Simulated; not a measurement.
# Dy4Ge4Al2, r2SCAN: a self-consistent calculation at fixed positions

Program: an electronic-structure code (development build), plane waves with its own PAW datasets. The cell is strained, with displaced atoms. It was generated, and needn't be a real material.

## Input

Lengths are in Å, energies in eV and positions fractional. Keys for the starting density, mixing and convergence are left out.

```yaml
crystal:
  lattice:
    - [6.995875, -0.063042, 0.008061]
    - [-0.063042, 6.959362, -0.002704]
    - [0.004928, -0.001653, 4.248229]
  atoms:
    - { symbol: Dy, position: [0.173491, 0.695939, 0.4942] }
    - { symbol: Dy, position: [0.334962, 0.17941, 0.483852] }
    - { symbol: Dy, position: [0.772641, 0.289813, 0.518745] }
    - { symbol: Dy, position: [0.696114, 0.864413, 0.515025] }
    - { symbol: Ge, position: [0.657006, 0.143921, 0.993204] }
    - { symbol: Ge, position: [0.914543, 0.622207, 0.92116] }
    - { symbol: Ge, position: [0.375539, 0.864712, 0.903056] }
    - { symbol: Ge, position: [0.137627, 0.357896, 0.943432] }
    - { symbol: Al, position: [0.005139, 0.04621, 0.999844] }
    - { symbol: Al, position: [0.496186, 0.514644, 0.93955] }
kpoints:
  mp_grid: { grid: [3, 3, 4], shift: [0.0, 0.5, 0.5] }
magnetization:
  spin_polarized: false
scf:
  occupations: { method: fermi_dirac }
  lower_state_search: standard
hamiltonian:
  pseudopotentials: { kind: paw }
  xc: r2scan
basis:
  ecutwfc: 500
```

## Result

- Free energy: -60750.0219 eV per cell, -6075.0022 eV per atom (its zero depends on the PAW datasets)
- Energy extrapolated to zero smearing: -60749.4833 eV per cell
- Valence electrons: 142
- k-points at the start of the run: 18
- Spin: not polarised

Electrons near each atom are the smooth valence density's integral over a sphere (radii in Å: Dy 1.40, Ge 1.40, Al 1.40). The spheres may overlap, only waves up to 11 Å⁻¹ are summed, and the values aren't ionic charges.

| Atom | Electrons |
|---|---|
| Dy 1 | 18.05 |
| Dy 2 | 17.97 |
| Dy 3 | 18.21 |
| Dy 4 | 17.95 |
| Ge 5 | 13.53 |
| Ge 6 | 13.17 |
| Ge 7 | 13.27 |
| Ge 8 | 13.31 |
| Al 9 | 2.14 |
| Al 10 | 1.95 |

Long-wave Fourier components of the smooth valence density, as the integral over the cell of the density times exp(-iG·r), in electrons:

| h k l | d, Å | Re | Im |
|---|---|---|---|
| 1 0 0 | 6.995 | -1.07 | 1.68 |
| 0 1 0 | 6.958 | 8.18 | -5.19 |
| 1 -1 0 | 4.978 | -37.1 | -0.75 |
| 1 1 0 | 4.889 | -21.1 | 14.5 |
| 0 0 1 | 4.248 | -17.5 | 18.2 |
| 1 0 1 | 3.635 | 5.48 | -0.61 |
| 1 0 -1 | 3.627 | 6.36 | -4.80 |
| 0 1 -1 | 3.627 | -2.68 | 1.12 |
| 0 1 1 | 3.625 | -13.0 | -2.86 |
| 2 0 0 | 3.498 | -38.0 | -4.40 |
| 0 2 0 | 3.479 | -37.9 | 0.19 |
| 1 -1 1 | 3.235 | -6.73 | -2.73 |
| 1 -1 -1 | 3.228 | -4.00 | 12.9 |
| 1 1 1 | 3.208 | -4.06 | -14.1 |

This state isn't known to be the ground state. Spin polarisation was switched off, and a magnetic state may lie much lower.
